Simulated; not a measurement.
# I4Tl2Ag2, PBE with spin-orbit coupling: a self-consistent calculation at fixed positions

Program: an electronic-structure code (development build), plane waves with its own PAW datasets. The cell is a known structure type with other elements put in, at an estimated volume, with no exact symmetry. It was generated, and needn't be a real material.

## Input

Lengths are in Å, energies in eV and positions fractional. Keys for the starting density, mixing and convergence are left out.

```yaml
crystal:
  lattice:
    - [-4.17436099, 4.14444678, 3.83496155]
    - [4.13181375, -4.14304905, 3.78711487]
    - [4.25947329, 4.22816136, -3.83343992]
  atoms:
    - { symbol: I, position: [0.720583, 0.202803, 0.899969] }
    - { symbol: I, position: [0.178019, 0.309783, 0.508071] }
    - { symbol: I, position: [0.314977, 0.830946, 0.135018] }
    - { symbol: I, position: [0.805237, 0.680724, 0.47076] }
    - { symbol: Tl, position: [0.266438, 0.277937, 0.013543] }
    - { symbol: Tl, position: [0.756287, 0.747992, 0.990699] }
    - { symbol: Ag, position: [0.238091, 0.721734, 0.501199] }
    - { symbol: Ag, position: [0.780437, 0.262294, 0.520106] }
kpoints:
  mp_grid: { grid: [3, 3, 3], shift: [0.0, 0.0, 0.5] }
magnetization:
  noncollinear: true
  spin_orbit: true
scf:
  occupations: { method: fermi_dirac, width: 0.0922 }
hamiltonian:
  pseudopotentials: { kind: paw_fr }
  xc: pbe
basis:
  ecutwfc: 420
```

## Result

- Free energy: -68212.5041 eV per cell, -8526.5630 eV per atom (its zero depends on the PAW datasets)
- Energy extrapolated to zero smearing: -68212.5040 eV per cell
- Valence electrons: 132
- k-points at the start of the run: 14
- Spin: spinor wavefunctions, with every site's spin moment under 0.01 μB

Electrons near each atom are the smooth valence density's integral over a sphere (radii in Å: I 1.40, Tl 1.40, Ag 1.40). The spheres may overlap, only waves up to 11 Å⁻¹ are summed, and the values aren't ionic charges.

| Atom | Electrons |
|---|---|
| I 1 | 15.07 |
| I 2 | 15.12 |
| I 3 | 15.07 |
| I 4 | 15.09 |
| Tl 5 | 11.15 |
| Tl 6 | 11.14 |
| Ag 7 | 17.91 |
| Ag 8 | 17.93 |

Long-wave Fourier components of the smooth valence density, as its integral over the cell times exp(-iG·r), in electrons:

| h k l | d, Å | Re | Im |
|---|---|---|---|
| 0 0 1 | 5.987 | -19.8 | -2.34 |
| 1 -1 0 | 5.867 | -21.1 | 4.48 |
| 1 0 -1 | 5.673 | -3.54 | 0.08 |
| 1 0 0 | 5.637 | 6.58 | 1.35 |
| 0 1 -1 | 5.634 | 0.47 | -0.06 |
| 0 1 0 | 5.610 | -6.33 | -1.58 |
| 1 -1 -1 | 4.195 | 16.1 | -1.94 |
| 1 -1 1 | 4.186 | 7.92 | -4.72 |
| 1 1 -1 | 3.811 | 2.71 | -1.54 |
| 1 0 -2 | 3.401 | 35.9 | 1.12 |
| 0 1 -2 | 3.390 | -22.7 | -1.91 |
| 1 0 1 | 3.378 | -31.6 | 4.23 |
| 0 1 1 | 3.374 | 33.3 | -3.10 |
| 2 -1 -1 | 3.357 | -29.3 | -0.39 |

This state isn't known to be the ground state.
